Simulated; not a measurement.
# Sm2Ru5Ga9, LDA: a self-consistent calculation at fixed positions

Program: an electronic-structure code (development build), plane waves with its own PAW datasets. The cell is strained, with displaced atoms. It was generated, and needn't be a real material.

## Input

Lengths are in Å, energies in eV and positions fractional. Keys for the starting density, mixing and convergence are left out.

```yaml
crystal:
  lattice:
    - [-0.012484, 6.116346, -0.007138]
    - [6.098734, -0.012484, -0.009676]
    - [3.053737, 3.05976, -6.709821]
  atoms:
    - { symbol: Sm, position: [0.505174, 0.012794, 0.986861] }
    - { symbol: Sm, position: [0.052583, 0.528226, 0.975905] }
    - { symbol: Ru, position: [0.140276, 0.147634, 0.678743] }
    - { symbol: Ru, position: [0.780239, 0.783311, 0.381979] }
    - { symbol: Ru, position: [0.712531, 0.233005, 0.509438] }
    - { symbol: Ru, position: [0.263513, 0.738031, 0.470884] }
    - { symbol: Ru, position: [0.510248, 0.51192, 0.018499] }
    - { symbol: Ga, position: [0.444701, 0.405441, 0.704289] }
    - { symbol: Ga, position: [0.469591, 0.88344, 0.709579] }
    - { symbol: Ga, position: [0.829284, 0.845922, 0.709618] }
    - { symbol: Ga, position: [0.818413, 0.428761, 0.742932] }
    - { symbol: Ga, position: [0.591637, 0.14907, 0.289255] }
    - { symbol: Ga, position: [0.555046, 0.52128, 0.314025] }
    - { symbol: Ga, position: [0.119558, 0.583561, 0.276753] }
    - { symbol: Ga, position: [0.141286, 0.150583, 0.275119] }
    - { symbol: Ga, position: [0.034661, 0.948155, 0.000104] }
kpoints:
  mp_grid: { grid: [3, 3, 3], shift: [0.5, 0.5, 0.0] }
magnetization:
  spin_polarized: false
scf:
  occupations: { method: methfessel_paxton, width: 0.1515 }
  lower_state_search: "off"
hamiltonian:
  pseudopotentials: { kind: paw }
  xc: lda
basis:
  ecutwfc: 420
```

## Result

- Free energy: -78245.7300 eV per cell, -4890.3581 eV per atom (its zero depends on the PAW datasets)
- Energy extrapolated to zero smearing: -78245.6755 eV per cell
- Valence electrons: 229
- k-points at the start of the run: 14
- Spin: not polarised

Electrons near each atom are the smooth valence density's integral over a sphere (radii in Å: Sm 1.40, Ru 1.40, Ga 1.40). The spheres may overlap, only waves up to 11 Å⁻¹ are summed, and the values aren't ionic charges.

| Atom | Electrons |
|---|---|
| Sm 1 | 14.00 |
| Sm 2 | 13.98 |
| Ru 3 | 15.27 |
| Ru 4 | 15.21 |
| Ru 5 | 15.66 |
| Ru 6 | 15.13 |
| Ru 7 | 15.36 |
| Ga 8 | 12.60 |
| Ga 9 | 12.82 |
| Ga 10 | 12.61 |
| Ga 11 | 12.45 |
| Ga 12 | 12.50 |
| Ga 13 | 12.75 |
| Ga 14 | 12.48 |
| Ga 15 | 12.18 |
| Ga 16 | 12.57 |

Long-wave Fourier components of the smooth valence density, as its integral over the cell times exp(-iG·r), in electrons:

| h k l | d, Å | Re | Im |
|---|---|---|---|
| 0 0 1 | 6.701 | -12.9 | 3.43 |
| 1 0 1 | 5.569 | -1.35 | -11.1 |
| 1 0 0 | 5.559 | -12.9 | 4.97 |
| 0 1 1 | 5.558 | -0.19 | 9.51 |
| 0 1 0 | 5.544 | -3.76 | 2.91 |
| 1 -1 0 | 4.327 | 3.17 | -8.84 |
| 1 1 1 | 4.310 | 5.54 | -6.47 |
| 1 -1 -1 | 3.636 | 4.23 | -7.07 |
| 1 -1 1 | 3.634 | 4.36 | -1.08 |
| 1 1 2 | 3.631 | 15.7 | 7.17 |
| 1 1 0 | 3.619 | 9.18 | 7.14 |
| 1 0 2 | 3.612 | -10.1 | -1.99 |
| 0 1 2 | 3.610 | -11.9 | 7.46 |
| 1 0 -1 | 3.604 | 9.43 | -10.8 |

This state isn't known to be the ground state.
